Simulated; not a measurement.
# O6AuGd3, LDA +U: a self-consistent calculation at fixed positions

Program: an electronic-structure code (development build), plane waves with its own PAW datasets. The cell is strained, with displaced atoms. It was generated, and needn't be a real material.

## Input

Lengths are in Å, energies in eV and positions fractional. Keys for the starting density, mixing and convergence are left out.

```yaml
crystal:
  lattice:
    - [3.646245, -0.00747, 0.045818]
    - [-0.114993, 5.628566, -0.011461]
    - [-1.478483, -0.101943, 6.748789]
  atoms:
    - { symbol: O, position: [0.156643, 0.785373, 0.794591] }
    - { symbol: O, position: [0.871881, 0.200675, 0.221568] }
    - { symbol: Au, position: [0.974702, 0.982762, 0.002583] }
    - { symbol: Gd, position: [0.027705, 0.994844, 0.516393], spin: 7.0 }
    - { symbol: O, position: [0.130886, 0.301433, 0.899593] }
    - { symbol: O, position: [0.862033, 0.684727, 0.123328] }
    - { symbol: Gd, position: [0.421106, 0.453235, 0.252534], spin: 7.0 }
    - { symbol: Gd, position: [0.587841, 0.507244, 0.773325], spin: 7.0 }
    - { symbol: O, position: [0.503209, 0.744085, 0.458041] }
    - { symbol: O, position: [0.508995, 0.254878, 0.502595] }
kpoints:
  mp_grid: { grid: [5, 3, 3], shift: [0.0, 0.0, 0.0] }
magnetization:
  spin_polarized: true
scf:
  occupations: { method: tetrahedron }
hamiltonian:
  pseudopotentials: { kind: paw }
  xc: lda
  hubbard:
    projectors: all-electron-ortho-atomic
    sites: [{ species: Gd, l: f, u: 5.8, j: 0.51 }]
    double_counting: amf
basis:
  ecutwfc: 420
```

## Result

- Free energy: -43601.3267 eV per cell, -4360.1327 eV per atom (its zero depends on the PAW datasets)
- Valence electrons: 109
- k-points at the start of the run: 23
- Spin: collinear
- Total spin moment of the cell: about 3.0 μB

Electrons near each atom are the smooth valence density's integral over a sphere (radii in Å: O 0.95, Au 1.40, Gd 1.40). The spheres may overlap, only waves up to 11 Å⁻¹ are summed, and the values aren't ionic charges. The spin moments are the program's own, from other spheres that don't overlap.

| Atom | Electrons | Spin moment, μB |
|---|---|---|
| O 1 | 5.68 | 0.01 |
| O 2 | 5.68 | 0.01 |
| Au 3 | 18.19 | 0.00 |
| Gd 4 | 15.84 | 0.95 |
| O 5 | 5.64 | 0.01 |
| O 6 | 5.65 | 0.01 |
| Gd 7 | 16.11 | 0.94 |
| Gd 8 | 15.79 | 0.96 |
| O 9 | 5.69 | 0.01 |
| O 10 | 5.76 | 0.00 |

Long-wave Fourier components of the smooth valence density, as its integral over the cell times exp(-iG·r), in electrons:

| h k l | d, Å | Re | Im |
|---|---|---|---|
| 0 0 1 | 6.767 | 3.44 | -1.10 |
| 0 1 0 | 5.628 | 0.45 | -1.40 |
| 0 1 -1 | 4.364 | 4.24 | 0.59 |
| 0 1 1 | 4.290 | -8.87 | 2.24 |
| 1 0 0 | 3.571 | 6.63 | 0.55 |
| 1 0 -1 | 3.459 | 15.3 | 2.22 |
| 0 0 2 | 3.383 | 3.52 | 3.85 |
| 1 -1 0 | 3.050 | 40.6 | -3.92 |
| 1 1 0 | 2.981 | 37.5 | 2.17 |
| 1 -1 -1 | 2.968 | -6.25 | 3.64 |
| 1 1 -1 | 2.926 | -13.5 | 0.21 |
| 1 0 1 | 2.924 | 15.4 | 4.89 |
| 0 1 -2 | 2.922 | 35.9 | 7.83 |
| 0 1 2 | 2.878 | 39.4 | -2.67 |

This state isn't known to be the ground state.
